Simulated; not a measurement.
# SnCd2, PBE: a self-consistent calculation at fixed positions

Program: an electronic-structure code (development build), plane waves with its own PAW datasets. The cell is a known structure type with other elements put in, then strained and with its atoms displaced. It was generated, and needn't be a real material.

## Input

Lengths are in Å, energies in eV and positions fractional. Keys for the starting density, mixing and convergence are left out.

```yaml
crystal:
  lattice:
    - [0.002251, 3.439214, 3.604143]
    - [3.736031, -0.00118, 3.607574]
    - [3.717097, 3.423711, 0.017754]
  atoms:
    - { symbol: Sn, position: [0.992936, 0.021346, 0.965869] }
    - { symbol: Cd, position: [0.239062, 0.246902, 0.281194] }
    - { symbol: Cd, position: [0.74068, 0.698304, 0.781728] }
kpoints:
  mp_grid: { grid: [4, 4, 5], shift: [0.0, 0.0, 0.0] }
magnetization:
  spin_polarized: false
scf:
  occupations: { method: fermi_dirac }
  lower_state_search: "off"
hamiltonian:
  pseudopotentials: { kind: paw }
  xc: pbe
basis:
  ecutwfc: 420
```

## Result

- Free energy: -22532.6891 eV per cell, -7510.8964 eV per atom (its zero depends on the PAW datasets)
- Energy extrapolated to zero smearing: -22532.6638 eV per cell
- Valence electrons: 54
- k-points at the start of the run: 42
- Spin: not polarised

Electrons near each atom are the smooth valence density's integral over a sphere (radii in Å: Sn 1.40, Cd 1.40). The spheres may overlap, only waves up to 11 Å⁻¹ are summed, and the values aren't ionic charges.

| Atom | Electrons |
|---|---|
| Sn 1 | 12.20 |
| Cd 2 | 18.65 |
| Cd 3 | 18.65 |

Long-wave Fourier components of the smooth valence density, as its integral over the cell times exp(-iG·r), in electrons:

| h k l | d, Å | Re | Im |
|---|---|---|---|
| 0 1 0 | 4.141 | 5.34 | -2.20 |
| 1 1 1 | 4.139 | 14.8 | 1.45 |
| 1 0 0 | 4.137 | 10.4 | 0.46 |
| 0 0 1 | 4.112 | 9.99 | 2.16 |
| 0 1 1 | 3.725 | -20.5 | 1.54 |
| 1 1 0 | 3.597 | -19.4 | -7.76 |
| 1 0 1 | 3.432 | -20.1 | 6.23 |
| 1 2 1 | 2.595 | 29.6 | 4.76 |
| 1 0 -1 | 2.580 | 30.1 | 5.04 |
| 1 -1 0 | 2.530 | 29.9 | -1.32 |
| 1 1 2 | 2.518 | 29.4 | -1.45 |
| 2 1 1 | 2.488 | 29.6 | 3.48 |
| 0 1 -1 | 2.478 | 27.6 | 6.03 |
| 0 2 1 | 2.227 | 12.1 | 0.65 |

This state isn't known to be the ground state.
